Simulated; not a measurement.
# I2NC5H3, PBE with spin-orbit coupling: a self-consistent calculation at fixed positions

Program: an electronic-structure code (development build), plane waves with its own PAW datasets. The cell is strained, with displaced atoms. It was generated, and needn't be a real material.

## Input

Lengths are in Å, energies in eV and positions fractional. Keys for the starting density, mixing and convergence are left out.

```yaml
crystal:
  lattice:
    - [-3.450039, -0.184266, 3.153397]
    - [3.39955, 0.033034, 3.097954]
    - [0.246401, 8.395394, 2.91807]
  atoms:
    - { symbol: I, position: [0.030781, 0.025041, 0.655404] }
    - { symbol: I, position: [0.686059, 0.685228, 0.339159] }
    - { symbol: "N", position: [0.785113, 0.790645, 0.000232] }
    - { symbol: C, position: [0.737307, 0.742103, 0.868066] }
    - { symbol: C, position: [0.609449, 0.608627, 0.133071] }
    - { symbol: C, position: [0.527012, 0.518082, 0.854305] }
    - { symbol: C, position: [0.379394, 0.377209, 0.140859] }
    - { symbol: H, position: [0.493441, 0.49967, 0.748591] }
    - { symbol: H, position: [0.242588, 0.2455, 0.254437] }
    - { symbol: C, position: [0.346363, 0.343448, 0.998156] }
    - { symbol: H, position: [0.171602, 0.169757, 0.998335] }
kpoints:
  mp_grid: { grid: [4, 4, 2], shift: [0.5, 0.5, 0.0] }
magnetization:
  noncollinear: true
  spin_orbit: true
scf:
  occupations: { method: fermi_dirac, width: 0.0236 }
hamiltonian:
  pseudopotentials: { kind: paw_fr }
  xc: pbe
basis:
  ecutwfc: 420
```

## Result

- Free energy: -16716.1855 eV per cell, -1519.6532 eV per atom (its zero depends on the PAW datasets)
- Energy extrapolated to zero smearing: -16716.1855 eV per cell
- Valence electrons: 62
- k-points at the start of the run: 16
- Spin: spinor wavefunctions, with every site's spin moment under 0.01 μB

Electrons near each atom are the smooth valence density's integral over a sphere (radii in Å: I 1.40, N 1.02, C 1.06, H 0.66). The spheres may overlap, only waves up to 11 Å⁻¹ are summed, and the values aren't ionic charges.

| Atom | Electrons |
|---|---|
| I 1 | 15.11 |
| I 2 | 15.21 |
| N 3 | 5.53 |
| C 4 | 4.68 |
| C 5 | 4.61 |
| C 6 | 4.74 |
| C 7 | 4.73 |
| H 8 | 0.99 |
| H 9 | 0.85 |
| C 10 | 4.73 |
| H 11 | 0.87 |

Long-wave Fourier components of the smooth valence density, as its integral over the cell times exp(-iG·r), in electrons:

| h k l | d, Å | Re | Im |
|---|---|---|---|
| 0 0 1 | 8.451 | 1.80 | -0.18 |
| 1 0 0 | 4.570 | -1.37 | 13.0 |
| 0 1 1 | 4.429 | -1.28 | 12.8 |
| 0 1 0 | 4.413 | -1.06 | 12.9 |
| 1 0 1 | 4.391 | -1.19 | 13.0 |
| 0 0 2 | 4.225 | -5.94 | -0.29 |
| 1 0 -1 | 3.730 | -16.9 | -15.3 |
| 0 1 2 | 3.566 | -14.7 | -16.1 |
| 0 1 -1 | 3.542 | -15.8 | -15.3 |
| 1 0 2 | 3.453 | -15.0 | -15.5 |
| 1 -1 0 | 3.419 | 40.9 | -0.46 |
| 1 -1 -1 | 3.242 | 1.20 | 0.40 |
| 1 1 1 | 3.123 | -8.20 | 23.9 |
| 1 -1 1 | 3.102 | 1.68 | 0.10 |

This state isn't known to be the ground state.
